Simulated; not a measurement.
# Ca4Li2, a composed functional: a self-consistent calculation at fixed positions

Program: an electronic-structure code (development build), plane waves with its own PAW datasets. The cell is a known structure type with other elements put in, then strained and with its atoms displaced. It was generated, and needn't be a real material.

## Input

Lengths are in Å, energies in eV and positions fractional. Keys for the starting density, mixing and convergence are left out.

```yaml
crystal:
  lattice:
    - [-0.049121, 4.502449, 0.014373]
    - [4.464259, -0.049121, 0.039358]
    - [2.141433, 2.202512, -7.578383]
  atoms:
    - { symbol: Ca, position: [0.506901, 0.995869, 0.987824] }
    - { symbol: Ca, position: [0.002145, 0.523262, 0.019298] }
    - { symbol: Ca, position: [0.342249, 0.288704, 0.367126] }
    - { symbol: Ca, position: [0.624073, 0.552575, 0.689114] }
    - { symbol: Li, position: [0.161719, 0.163436, 0.733619] }
    - { symbol: Li, position: [0.864191, 0.809882, 0.265992] }
kpoints:
  mp_grid: { grid: [4, 4, 3], shift: [0.0, 0.0, 0.0] }
magnetization:
  spin_polarized: false
scf:
  occupations: { method: fermi_dirac, width: 0.014 }
  lower_state_search: "off"
hamiltonian:
  pseudopotentials: { kind: paw }
  xc: { exchange: { b88: 0.72, pbe: 0.28 }, correlation: vwn5 }
basis:
  ecutwfc: 420
```

## Result

- Free energy: -7778.3007 eV per cell, -1296.3834 eV per atom (its zero depends on the PAW datasets)
- Energy extrapolated to zero smearing: -7778.2989 eV per cell
- Valence electrons: 46
- k-points at the start of the run: 26
- Spin: not polarised

Electrons near each atom are the smooth valence density's integral over a sphere (radii in Å: Ca 1.40, Li 1.40). The spheres may overlap, only waves up to 11 Å⁻¹ are summed, and the values aren't ionic charges.

| Atom | Electrons |
|---|---|
| Ca 1 | 8.67 |
| Ca 2 | 8.65 |
| Ca 3 | 8.45 |
| Ca 4 | 8.54 |
| Li 5 | 2.84 |
| Li 6 | 2.74 |

Long-wave Fourier components of the smooth valence density, as its integral over the cell times exp(-iG·r), in electrons:

| h k l | d, Å | Re | Im |
|---|---|---|---|
| 0 0 1 | 7.604 | 7.95 | 1.28 |
| 1 0 0 | 4.324 | -6.38 | -0.98 |
| 1 0 1 | 4.309 | -1.30 | -1.17 |
| 0 1 0 | 4.303 | -6.44 | -3.27 |
| 0 1 1 | 4.262 | 0.42 | 1.73 |
| 0 0 2 | 3.802 | 3.46 | 1.39 |
| 0 1 -1 | 3.380 | 5.66 | 6.99 |
| 1 0 -1 | 3.377 | 8.24 | 4.99 |
| 1 0 2 | 3.355 | 8.43 | -4.81 |
| 0 1 2 | 3.321 | 9.45 | 4.77 |
| 1 -1 0 | 3.205 | 2.81 | -5.40 |
| 1 1 1 | 3.135 | 1.79 | 5.53 |
| 1 -1 1 | 2.962 | -16.3 | 2.91 |
| 1 -1 -1 | 2.945 | -16.5 | 0.81 |

This state isn't known to be the ground state.
